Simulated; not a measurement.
# La2Co2Pb3Se2, PBE: a self-consistent calculation at fixed positions

Program: an electronic-structure code (development build), plane waves with its own PAW datasets. The cell is disordered. It was generated, and needn't be a real material.

## Input

Lengths are in Å, energies in eV and positions fractional. Keys for the starting density, mixing and convergence are left out.

```yaml
crystal:
  lattice:
    - [6.555093, 2.34553, -0.876068]
    - [-0.01141, 6.687479, 0.598482]
    - [-0.096448, -0.048437, 5.57158]
  atoms:
    - { symbol: La, position: [0.262333, 0.190451, 0.05446] }
    - { symbol: La, position: [0.456928, 0.504796, 0.614994] }
    - { symbol: Co, position: [0.893459, 0.574049, 0.748545] }
    - { symbol: Co, position: [0.015003, 0.57459, 0.309081] }
    - { symbol: Pb, position: [0.697934, 0.919585, 0.39663] }
    - { symbol: Pb, position: [0.955043, 0.167937, 0.562393] }
    - { symbol: Pb, position: [0.726467, 0.016112, 0.892893] }
    - { symbol: Se, position: [0.785033, 0.368637, 0.097482] }
    - { symbol: Se, position: [0.262233, 0.717652, 0.069726] }
kpoints:
  mp_grid: { grid: [3, 3, 4], shift: [0.5, 0.5, 0.5] }
magnetization:
  spin_polarized: false
scf:
  occupations: { method: fermi_dirac }
  lower_state_search: "off"
hamiltonian:
  pseudopotentials: { kind: paw }
  xc: pbe
basis:
  ecutwfc: 420
```

## Result

- Free energy: -69410.1852 eV per cell, -7712.2428 eV per atom (its zero depends on the PAW datasets)
- Energy extrapolated to zero smearing: -69410.0195 eV per cell
- Valence electrons: 130
- k-points at the start of the run: 18
- Spin: not polarised

Electrons near each atom are the smooth valence density's integral over a sphere (radii in Å: La 1.40, Co 1.39, Pb 1.40, Se 1.40). The spheres may overlap, only waves up to 11 Å⁻¹ are summed, and the values aren't ionic charges.

| Atom | Electrons |
|---|---|
| La 1 | 8.21 |
| La 2 | 8.16 |
| Co 3 | 16.30 |
| Co 4 | 16.28 |
| Pb 5 | 12.20 |
| Pb 6 | 12.14 |
| Pb 7 | 12.17 |
| Se 8 | 15.06 |
| Se 9 | 14.93 |

Long-wave Fourier components of the smooth valence density, as its integral over the cell times exp(-iG·r), in electrons:

| h k l | d, Å | Re | Im |
|---|---|---|---|
| 1 0 0 | 6.539 | 27.4 | 23.8 |
| 0 1 0 | 6.302 | -18.2 | 4.48 |
| 1 1 0 | 5.570 | -6.90 | 5.94 |
| 0 0 1 | 5.464 | 9.36 | -5.93 |
| 1 0 -1 | 4.622 | 3.90 | -5.94 |
| 0 1 1 | 4.436 | 2.90 | 1.99 |
| 1 1 -1 | 3.968 | 7.65 | -4.01 |
| 1 -1 0 | 3.926 | -29.9 | 6.01 |
| 0 1 -1 | 3.877 | -6.02 | -3.89 |
| 1 0 1 | 3.865 | -17.8 | -9.51 |
| 1 1 1 | 3.836 | 15.0 | -4.17 |
| 1 -1 -1 | 3.525 | -19.1 | -28.2 |
| 2 1 0 | 3.409 | -17.1 | -20.4 |
| 1 2 0 | 3.307 | -12.7 | 2.81 |

This state isn't known to be the ground state.
